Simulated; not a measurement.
# Sb4BiP2, r2SCAN: a self-consistent calculation at fixed positions

Program: an electronic-structure code (development build), plane waves with its own PAW datasets. The cell is a known structure type with other elements put in, at an estimated volume. It was generated, and needn't be a real material.

## Input

Lengths are in Å, energies in eV and positions fractional. Keys for the starting density, mixing and convergence are left out.

```yaml
crystal:
  lattice:
    - [2.690764, 4.660539, 0.0]
    - [-2.690764, 4.660539, 0.0]
    - [0.0, -3.107023, 8.533322]
  atoms:
    - { symbol: Sb, position: [0.3891, 0.3891, 0.1673] }
    - { symbol: Sb, position: [0.6109, 0.6109, 0.8327] }
    - { symbol: Bi, position: [0.0, 0.0, 0.0] }
    - { symbol: P, position: [0.0883, 0.0883, 0.2649] }
    - { symbol: P, position: [0.9117, 0.9117, 0.7351] }
    - { symbol: Sb, position: [0.208, 0.208, 0.624] }
    - { symbol: Sb, position: [0.792, 0.792, 0.376] }
kpoints:
  mp_grid: { grid: [4, 4, 2], shift: [0.5, 0.5, 0.0] }
magnetization:
  spin_polarized: false
scf:
  occupations: { method: fermi_dirac }
  lower_state_search: "off"
hamiltonian:
  pseudopotentials: { kind: paw }
  xc: r2scan
basis:
  ecutwfc: 500
```

## Result

- Free energy: -39918.6456 eV per cell, -5702.6637 eV per atom (its zero depends on the PAW datasets)
- Energy extrapolated to zero smearing: -39918.5686 eV per cell
- Valence electrons: 85
- k-points at the start of the run: 12
- Spin: not polarised

Electrons near each atom are the smooth valence density's integral over a sphere (radii in Å: Sb 1.40, Bi 1.40, P 1.39). The spheres may overlap, only waves up to 11 Å⁻¹ are summed, and the values aren't ionic charges.

| Atom | Electrons |
|---|---|
| Sb 1 | 12.85 |
| Sb 2 | 12.85 |
| Bi 3 | 13.17 |
| P 4 | 4.42 |
| P 5 | 4.42 |
| Sb 6 | 12.81 |
| Sb 7 | 12.81 |

Long-wave Fourier components of the smooth valence density, as its integral over the cell times exp(-iG·r), in electrons:

| h k l | d, Å | Re | Im |
|---|---|---|---|
| 0 0 1 | 8.533 | 6.83 | 0.00 |
| 0 1 0 | 4.585 | 4.70 | 0.00 |
| 1 0 0 | 4.585 | 4.70 | 0.00 |
| 1 1 -1 | 4.585 | 4.69 | 0.00 |
| 0 1 -1 | 4.379 | -2.08 | 0.00 |
| 1 0 -1 | 4.379 | -2.08 | 0.00 |
| 1 1 0 | 4.379 | -2.08 | 0.00 |
| 0 0 2 | 4.267 | -6.41 | 0.00 |
| 1 1 -2 | 3.768 | -2.65 | 0.00 |
| 0 1 1 | 3.768 | -2.66 | 0.00 |
| 1 0 1 | 3.768 | -2.66 | 0.00 |
| 0 1 -2 | 3.446 | 42.1 | 0.00 |
| 1 0 -2 | 3.446 | 42.1 | 0.00 |
| 1 1 1 | 3.446 | 42.1 | 0.00 |

This state isn't known to be the ground state.
